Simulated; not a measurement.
# CoHCN, r2SCAN: a self-consistent calculation at fixed positions

Program: an electronic-structure code (development build), plane waves with its own PAW datasets. The system is an isolated atom, molecule or cluster in a periodic box.

## Input

Lengths are in Å, energies in eV and positions fractional. Keys for the starting density, mixing and convergence are left out.

```yaml
crystal:
  lattice:
    - [12.342457, 0.0, 0.0]
    - [0.0, 8.971408, 0.0]
    - [0.0, 0.0, 8.458193]
  atoms:
    - { symbol: Co, position: [0.451604828, 0.489046219, 0.498776244] }
    - { symbol: H, position: [0.321050918, 0.441687336, 0.468487419] }
    - { symbol: C, position: [0.589644354, 0.527167766, 0.528980315] }
    - { symbol: "N", position: [0.678949082, 0.558312664, 0.531512581] }
kpoints:
  mp_grid: { grid: [1, 1, 1], shift: [0.0, 0.0, 0.0] }
magnetization:
  spin_polarized: false
scf:
  occupations: { method: fermi_dirac }
  lower_state_search: "off"
hamiltonian:
  pseudopotentials: { kind: paw }
  xc: r2scan
basis:
  ecutwfc: 500
```

## Result

- Free energy: -5776.3854 eV per cell, -1444.0963 eV per atom (its zero depends on the PAW datasets)
- Energy extrapolated to zero smearing: -5776.2465 eV per cell
- Valence electrons: 27
- k-points at the start of the run: 1
- Spin: not polarised

Electrons near each atom are the smooth valence density's integral over a sphere (radii in Å: Co 1.39, H 0.66, C 1.06, N 1.02). The spheres may overlap, only waves up to 11 Å⁻¹ are summed, and the values aren't ionic charges.

| Atom | Electrons |
|---|---|
| Co 1 | 16.41 |
| H 2 | 0.63 |
| C 3 | 4.94 |
| N 4 | 5.29 |

Long-wave Fourier components of the smooth valence density, as its integral over the cell times exp(-iG·r), in electrons:

| h k l | d, Å | Re | Im |
|---|---|---|---|
| 1 0 0 | 12.342 | -21.3 | 0.85 |
| 0 1 0 | 8.971 | -25.3 | 0.94 |
| 0 0 1 | 8.458 | -25.5 | 1.31 |
| 1 1 0 | 7.257 | 17.6 | -0.52 |
| 1 -1 0 | 7.257 | 22.9 | -0.36 |
| 1 0 1 | 6.977 | 18.8 | -1.33 |
| 1 0 -1 | 6.977 | 21.8 | 0.19 |
| 2 0 0 | 6.171 | 10.3 | 2.68 |
| 0 1 1 | 6.154 | 23.5 | -2.00 |
| 0 1 -1 | 6.154 | 24.5 | 0.36 |
| 1 1 1 | 5.508 | -15.3 | 0.63 |
| 1 1 -1 | 5.508 | -18.5 | -0.19 |
| 1 -1 1 | 5.508 | -20.7 | 1.13 |
| 1 -1 -1 | 5.508 | -22.8 | -0.79 |

A later search on this cell and these settings reached a state 10.0 meV per atom lower, so the state above isn't the ground state.
